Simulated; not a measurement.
# SrF2, a composed functional: a self-consistent calculation at fixed positions

Program: an electronic-structure code (development build), plane waves with its own PAW datasets. The system is an isolated atom, molecule or cluster in a periodic box.

## Input

Lengths are in Å, energies in eV and positions fractional. Keys for the starting density, mixing and convergence are left out.

```yaml
crystal:
  lattice:
    - [9.890568, 0.0, 0.0]
    - [0.0, 12.555968, 0.0]
    - [0.0, 0.0, 10.91588]
  atoms:
    - { symbol: Sr, position: [0.448323664, 0.473236993, 0.596210632] }
    - { symbol: F, position: [0.445648449, 0.35104554, 0.403789368] }
    - { symbol: F, position: [0.554351551, 0.64895446, 0.545057383] }
kpoints:
  mp_grid: { grid: [1, 1, 1], shift: [0.0, 0.0, 0.0] }
magnetization:
  spin_polarized: false
scf:
  occupations: { method: gaussian, width: 0.0186 }
  lower_state_search: "off"
hamiltonian:
  pseudopotentials: { kind: paw }
  xc:
    exchange: { pbe: { weight: 1.0, kappa: 0.659, mu: 0.2018 } }
    correlation: pbesol
basis:
  ecutwfc: 420
```

## Result

- Free energy: -5154.1075 eV per cell, -1718.0358 eV per atom (its zero depends on the PAW datasets)
- Energy extrapolated to zero smearing: -5154.1075 eV per cell
- Valence electrons: 24
- k-points at the start of the run: 1
- Spin: not polarised

Electrons near each atom are the smooth valence density's integral over a sphere (radii in Å: Sr 1.40, F 0.96). The spheres may overlap, only waves up to 11 Å⁻¹ are summed, and the values aren't ionic charges.

| Atom | Electrons |
|---|---|
| Sr 1 | 7.89 |
| F 2 | 6.59 |
| F 3 | 6.60 |

Long-wave Fourier components of the smooth valence density, as its integral over the cell times exp(-iG·r), in electrons:

| h k l | d, Å | Re | Im |
|---|---|---|---|
| 0 1 0 | 12.556 | -17.1 | -1.38 |
| 0 0 1 | 10.916 | -20.1 | 2.46 |
| 1 0 0 | 9.891 | -21.7 | -2.59 |
| 0 1 1 | 8.238 | 9.90 | -2.81 |
| 0 1 -1 | 8.238 | 18.5 | 3.44 |
| 1 1 0 | 7.770 | 11.1 | 3.66 |
| 1 -1 0 | 7.770 | 19.8 | 1.21 |
| 1 0 1 | 7.329 | 17.6 | -0.48 |
| 1 0 -1 | 7.329 | 18.9 | 3.90 |
| 1 1 1 | 6.330 | -5.30 | 1.13 |
| 1 1 -1 | 6.330 | -12.9 | -5.10 |
| 1 -1 1 | 6.330 | -20.6 | 1.01 |
| 1 -1 -1 | 6.330 | -12.6 | -3.95 |
| 0 2 0 | 6.278 | 2.79 | 2.42 |

This state isn't known to be the ground state.
